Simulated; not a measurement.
# Au2Sb4La2, ωPBEh: a self-consistent calculation at fixed positions

Program: an electronic-structure code (development build), plane waves with its own PAW datasets. The cell matches entry 1510213 of the Crystallography Open Database, at 1.037 times its volume per atom.

## Input

Lengths are in Å, energies in eV and positions fractional. Keys for the starting density, mixing and convergence are left out.

```yaml
crystal:
  lattice:
    - [4.490318, 0.0, 0.0]
    - [0.0, 4.490318, 0.0]
    - [0.0, 0.0, 10.559738]
  atoms:
    - { symbol: Au, position: [0.75, 0.25, 0.0] }
    - { symbol: Au, position: [0.25, 0.75, 0.0] }
    - { symbol: Sb, position: [0.25, 0.25, 0.1694] }
    - { symbol: Sb, position: [0.75, 0.75, 0.8306] }
    - { symbol: La, position: [0.25, 0.25, 0.75315] }
    - { symbol: La, position: [0.75, 0.75, 0.24685] }
    - { symbol: Sb, position: [0.75, 0.25, 0.5] }
    - { symbol: Sb, position: [0.25, 0.75, 0.5] }
kpoints:
  mp_grid: { grid: [3, 3, 1], shift: [0, 0, 0] }
magnetization:
  spin_polarized: false
scf:
  occupations: { method: fermi_dirac }
hamiltonian:
  pseudopotentials: { kind: paw }
  xc: wpbeh
basis:
  ecutwfc: 420
```

## Result

The hybrid ran on the mesh above. Its free energy and density were then corrected to a 4×4×2 mesh, by adding the change that a PBE run showed between the two meshes.

- Free energy: -64730.1321 eV per cell, -8091.2665 eV per atom (its zero depends on the PAW datasets)
- Valence electrons: 120
- k-points at the start of the run: 3
- Spin: not polarised

Electrons near each atom are the smooth valence density's integral over a sphere (radii in Å: Au 1.40, Sb 1.40, La 1.40). The spheres may overlap, only waves up to 11 Å⁻¹ are summed, and the values aren't ionic charges.

| Atom | Electrons |
|---|---|
| Au 1 | 17.88 |
| Au 2 | 17.88 |
| Sb 3 | 13.19 |
| Sb 4 | 13.19 |
| La 5 | 8.13 |
| La 6 | 8.13 |
| Sb 7 | 13.04 |
| Sb 8 | 13.04 |

Long-wave Fourier components of the smooth valence density, as its integral over the cell times exp(-iG·r), in electrons:

| h k l | d, Å | Re | Im |
|---|---|---|---|
| 0 0 1 | 10.560 | 22.1 | 0.00 |
| 0 0 2 | 5.280 | 28.6 | 0.00 |
| 0 1 1 | 4.132 | -7.23 | 0.00 |
| 0 1 -1 | 4.132 | 7.23 | 0.00 |
| 1 0 1 | 4.132 | -7.23 | 0.00 |
| 1 0 -1 | 4.132 | 7.23 | 0.00 |
| 0 0 3 | 3.520 | -13.9 | 0.00 |
| 0 1 2 | 3.421 | -16.2 | 0.00 |
| 0 1 -2 | 3.421 | 16.2 | 0.00 |
| 1 0 2 | 3.421 | -16.2 | 0.00 |
| 1 0 -2 | 3.421 | 16.2 | 0.00 |
| 1 1 0 | 3.175 | 16.1 | 0.00 |
| 1 -1 0 | 3.175 | -16.1 | 0.00 |
| 1 1 1 | 3.041 | -3.03 | 0.00 |

This state isn't known to be the ground state.
